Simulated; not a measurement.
# CsClO3, a composed functional: a self-consistent calculation at fixed positions

Program: an electronic-structure code (development build), plane waves with its own PAW datasets. The cell is a slab in vacuum. It was generated, and needn't be a real material.

## Input

Lengths are in Å, energies in eV and positions fractional. Keys for the starting density, mixing and convergence are left out.

```yaml
crystal:
  lattice:
    - [4.726395, 0.0, 0.0]
    - [0.135908, 4.696939, 0.0]
    - [0.0, 0.0, 20.10978233]
  atoms:
    - { symbol: Cs, position: [0.004314, 0.019973, 0.54835614] }
    - { symbol: Cl, position: [0.464789, 0.464885, 0.42267986] }
    - { symbol: O, position: [0.535617, 0.537736, 0.57732014] }
    - { symbol: O, position: [0.165056, 0.522792, 0.43526576] }
    - { symbol: O, position: [0.543194, 0.160532, 0.4327789] }
kpoints:
  mp_grid: { grid: [4, 4, 1], shift: [0.0, 0.0, 0.0] }
magnetization:
  spin_polarized: false
scf:
  occupations: { method: fermi_dirac }
  lower_state_search: "off"
hamiltonian:
  pseudopotentials: { kind: paw }
  xc: { exchange: b88, correlation: vwn5 }
efield:
  axis: 3
  dipole_correction: true
  amplitude: -0.16
basis:
  ecutwfc: 420
```

## Result

- Free energy: -8582.0660 eV per cell, -1716.4132 eV per atom (its zero depends on the PAW datasets)
- Energy extrapolated to zero smearing: -8581.8982 eV per cell
- Valence electrons: 34
- k-points at the start of the run: 10
- Spin: not polarised

Electrons near each atom are the smooth valence density's integral over a sphere (radii in Å: Cs 1.40, Cl 1.28, O 0.95). The spheres may overlap, only waves up to 11 Å⁻¹ are summed, and the values aren't ionic charges.

| Atom | Electrons |
|---|---|
| Cs 1 | 6.69 |
| Cl 2 | 8.07 |
| O 3 | 5.28 |
| O 4 | 5.89 |
| O 5 | 5.85 |

Long-wave Fourier components of the smooth valence density, as its integral over the cell times exp(-iG·r), in electrons:

| h k l | d, Å | Re | Im |
|---|---|---|---|
| 0 0 1 | 20.110 | -30.6 | -2.56 |
| 0 0 2 | 10.055 | 21.5 | 4.47 |
| 0 0 3 | 6.703 | -9.23 | -5.30 |
| 0 0 4 | 5.027 | -2.84 | 4.95 |
| 1 0 0 | 4.724 | -7.10 | -3.13 |
| 0 1 0 | 4.697 | -7.12 | -4.19 |
| 1 0 1 | 4.599 | 3.70 | 5.19 |
| 1 0 -1 | 4.599 | 8.15 | 0.55 |
| 0 1 1 | 4.574 | 3.58 | 6.00 |
| 0 1 -1 | 4.574 | 8.43 | 1.62 |
| 1 0 2 | 4.276 | 1.10 | -6.23 |
| 1 0 -2 | 4.276 | -6.72 | 1.92 |
| 0 1 2 | 4.255 | 1.21 | -6.66 |
| 0 1 -2 | 4.255 | -7.26 | 1.10 |

This state isn't known to be the ground state.
